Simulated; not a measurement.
# EuSe, r2SCAN: a self-consistent calculation at fixed positions

Program: an electronic-structure code (development build), plane waves with its own PAW datasets. The cell is a known structure type with other elements put in, then strained and with its atoms displaced. It was generated, and needn't be a real material.

## Input

Lengths are in Å, energies in eV and positions fractional. Keys for the starting density, mixing and convergence are left out.

```yaml
crystal:
  lattice:
    - [0.011957, 2.971467, 2.968077]
    - [2.914347, 0.009268, 2.970766]
    - [2.816093, 2.875902, 0.107522]
  atoms:
    - { symbol: Eu, position: [0.007719, 0.039135, 0.97169] }
    - { symbol: Se, position: [0.512902, 0.489672, 0.508447] }
kpoints:
  mp_grid: { grid: [5, 5, 6], shift: [0.5, 0.0, 0.0] }
magnetization:
  spin_polarized: false
scf:
  occupations: { method: fermi_dirac }
  lower_state_search: standard
hamiltonian:
  pseudopotentials: { kind: paw }
  xc: r2scan
basis:
  ecutwfc: 500
```

## Result

- Free energy: -14255.2449 eV per cell, -7127.6225 eV per atom (its zero depends on the PAW datasets)
- Energy extrapolated to zero smearing: -14255.1810 eV per cell
- Valence electrons: 33
- k-points at the start of the run: 76
- Spin: not polarised

Electrons near each atom are the smooth valence density's integral over a sphere (radii in Å: Eu 1.40, Se 1.40). The spheres may overlap, only waves up to 11 Å⁻¹ are summed, and the values aren't ionic charges.

| Atom | Electrons |
|---|---|
| Eu 1 | 14.83 |
| Se 2 | 15.30 |

Long-wave Fourier components of the smooth valence density, as the integral over the cell of the density times exp(-iG·r), in electrons:

| h k l | d, Å | Re | Im |
|---|---|---|---|
| 1 1 1 | 3.393 | -1.18 | -0.43 |
| 0 1 0 | 3.381 | -1.43 | -3.37 |
| 1 0 0 | 3.374 | -1.11 | 0.44 |
| 0 0 1 | 3.230 | -1.34 | 2.44 |
| 1 0 1 | 2.917 | 20.0 | -0.23 |
| 1 1 0 | 2.913 | 19.7 | -2.90 |
| 0 1 1 | 2.857 | 19.8 | -0.50 |
| 2 1 1 | 2.100 | 14.4 | -2.26 |
| 1 2 1 | 2.080 | 13.9 | -2.26 |
| 1 -1 0 | 2.073 | 14.1 | 0.05 |
| 0 1 -1 | 2.024 | 13.3 | -1.55 |
| 1 1 2 | 2.010 | 13.7 | -0.59 |
| 1 0 -1 | 2.001 | 13.5 | -1.55 |
| 2 2 1 | 1.786 | -2.36 | -1.35 |

This state isn't known to be the ground state. Spin polarisation was switched off, and a magnetic state may lie much lower.
